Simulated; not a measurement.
# Li2Rb4P2N8, PBE: a self-consistent calculation at fixed positions

Program: an electronic-structure code (development build), plane waves with its own PAW datasets. The cell is a known structure type with other elements put in, then strained and with its atoms displaced. It was generated, and needn't be a real material.

## Input

Lengths are in Å, energies in eV and positions fractional. Keys for the starting density, mixing and convergence are left out.

```yaml
crystal:
  lattice:
    - [5.820903, -0.050301, 0.022469]
    - [2.961213, -5.86407, -0.116407]
    - [-0.030939, -0.174162, -7.890249]
  atoms:
    - { symbol: Li, position: [0.702461, 0.593843, 0.97358] }
    - { symbol: Li, position: [0.289384, 0.403568, 0.496044] }
    - { symbol: Rb, position: [0.104166, 0.785593, 0.214255] }
    - { symbol: Rb, position: [0.88959, 0.205468, 0.711048] }
    - { symbol: Rb, position: [0.460847, 0.099927, 0.048435] }
    - { symbol: Rb, position: [0.568663, 0.837563, 0.556973] }
    - { symbol: P, position: [0.205591, 0.577818, 0.760853] }
    - { symbol: P, position: [0.82857, 0.381718, 0.275547] }
    - { symbol: "N", position: [0.144456, 0.739945, 0.584436] }
    - { symbol: "N", position: [0.855458, 0.288917, 0.097489] }
    - { symbol: "N", position: [0.33745, 0.338756, 0.738897] }
    - { symbol: "N", position: [0.678317, 0.652867, 0.22664] }
    - { symbol: "N", position: [0.399876, 0.668735, 0.855012] }
    - { symbol: "N", position: [0.634757, 0.28478, 0.358026] }
    - { symbol: "N", position: [0.89535, 0.697231, 0.861275] }
    - { symbol: "N", position: [0.070866, 0.349148, 0.353262] }
kpoints:
  mp_grid: { grid: [4, 3, 3], shift: [0.0, 0.0, 0.5] }
magnetization:
  spin_polarized: false
scf:
  occupations: { method: fermi_dirac }
  lower_state_search: "off"
hamiltonian:
  pseudopotentials: { kind: paw }
  xc: pbe
basis:
  ecutwfc: 420
```

## Result

- Free energy: -18056.7008 eV per cell, -1128.5438 eV per atom (its zero depends on the PAW datasets)
- Energy extrapolated to zero smearing: -18056.4556 eV per cell
- Valence electrons: 92
- k-points at the start of the run: 19
- Spin: not polarised

Electrons near each atom are the smooth valence density's integral over a sphere (radii in Å: Li 1.40, Rb 1.40, P 1.39, N 1.02). The spheres may overlap, only waves up to 11 Å⁻¹ are summed, and the values aren't ionic charges.

| Atom | Electrons |
|---|---|
| Li 1 | 4.24 |
| Li 2 | 3.79 |
| Rb 3 | 7.49 |
| Rb 4 | 7.48 |
| Rb 5 | 7.49 |
| Rb 6 | 7.50 |
| P 7 | 8.13 |
| P 8 | 8.99 |
| N 9 | 4.80 |
| N 10 | 4.94 |
| N 11 | 5.23 |
| N 12 | 4.85 |
| N 13 | 4.76 |
| N 14 | 4.76 |
| N 15 | 4.67 |
| N 16 | 5.11 |

Long-wave Fourier components of the smooth valence density, as its integral over the cell times exp(-iG·r), in electrons:

| h k l | d, Å | Re | Im |
|---|---|---|---|
| 0 0 1 | 7.884 | -0.18 | 0.45 |
| 0 1 0 | 5.834 | -11.1 | 1.23 |
| 1 1 0 | 5.245 | 1.04 | -0.49 |
| 1 0 0 | 5.172 | 1.32 | 2.75 |
| 0 1 1 | 4.792 | -3.67 | 0.56 |
| 0 1 -1 | 4.594 | 5.45 | 0.97 |
| 1 1 1 | 4.392 | -9.22 | -1.72 |
| 1 0 -1 | 4.379 | -9.93 | 6.73 |
| 1 1 -1 | 4.343 | 6.14 | -3.13 |
| 1 0 1 | 4.272 | 6.77 | 1.50 |
| 0 0 2 | 3.942 | -10.2 | -2.98 |
| 0 1 2 | 3.335 | 9.07 | -8.16 |
| 1 2 0 | 3.260 | -3.67 | 0.21 |
| 1 -1 0 | 3.208 | -8.18 | 1.68 |

This state isn't known to be the ground state.
